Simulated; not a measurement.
# Mo2Rh6, r2SCAN: a self-consistent calculation at fixed positions

Program: an electronic-structure code (development build), plane waves with its own PAW datasets. The cell is a known structure type with other elements put in, then strained and with its atoms displaced. It was generated, and needn't be a real material.

## Input

Lengths are in Å, energies in eV and positions fractional. Keys for the starting density, mixing and convergence are left out.

```yaml
crystal:
  lattice:
    - [5.331268, -0.091131, -0.06416]
    - [-2.744556, 4.627018, -0.010493]
    - [-0.051489, -0.039451, 4.279754]
  atoms:
    - { symbol: Mo, position: [0.316231, 0.638993, 0.252317] }
    - { symbol: Mo, position: [0.681125, 0.312142, 0.716852] }
    - { symbol: Rh, position: [0.79825, 0.649367, 0.283866] }
    - { symbol: Rh, position: [0.179549, 0.850954, 0.746796] }
    - { symbol: Rh, position: [0.290701, 0.175462, 0.291535] }
    - { symbol: Rh, position: [0.110412, 0.331127, 0.670461] }
    - { symbol: Rh, position: [0.812731, 0.165903, 0.244779] }
    - { symbol: Rh, position: [0.656135, 0.848811, 0.736512] }
kpoints:
  mp_grid: { grid: [4, 4, 4], shift: [0.5, 0.0, 0.5] }
magnetization:
  spin_polarized: false
scf:
  occupations: { method: fermi_dirac }
  lower_state_search: "off"
hamiltonian:
  pseudopotentials: { kind: paw }
  xc: r2scan
basis:
  ecutwfc: 500
```

## Result

- Free energy: -48424.0789 eV per cell, -6053.0099 eV per atom (its zero depends on the PAW datasets)
- Energy extrapolated to zero smearing: -48423.9866 eV per cell
- Valence electrons: 130
- k-points at the start of the run: 32
- Spin: not polarised

Electrons near each atom are the smooth valence density's integral over a sphere (radii in Å: Mo 1.40, Rh 1.40). The spheres may overlap, only waves up to 11 Å⁻¹ are summed, and the values aren't ionic charges.

| Atom | Electrons |
|---|---|
| Mo 1 | 13.18 |
| Mo 2 | 13.38 |
| Rh 3 | 16.79 |
| Rh 4 | 16.74 |
| Rh 5 | 16.98 |
| Rh 6 | 17.45 |
| Rh 7 | 17.16 |
| Rh 8 | 16.90 |

Long-wave Fourier components of the smooth valence density, as the integral over the cell of the density times exp(-iG·r), in electrons:

| h k l | d, Å | Re | Im |
|---|---|---|---|
| 1 -1 0 | 4.676 | -0.93 | 6.84 |
| 0 1 0 | 4.579 | 3.63 | -4.45 |
| 1 0 0 | 4.537 | 5.98 | 2.66 |
| 0 0 1 | 4.278 | -16.0 | -1.16 |
| 1 -1 -1 | 3.175 | 0.40 | 8.62 |
| 1 0 -1 | 3.161 | -5.54 | 1.01 |
| 0 1 -1 | 3.156 | 9.39 | -0.97 |
| 1 -1 1 | 3.138 | -7.94 | -9.98 |
| 0 1 1 | 3.097 | -3.53 | 11.9 |
| 1 0 1 | 3.067 | 0.13 | 3.50 |
| 1 -2 0 | 2.689 | -6.75 | -3.62 |
| 2 -1 0 | 2.664 | -6.66 | -2.05 |
| 1 1 0 | 2.610 | -4.89 | -6.55 |
| 2 -2 0 | 2.338 | -25.9 | -7.64 |

This state isn't known to be the ground state.
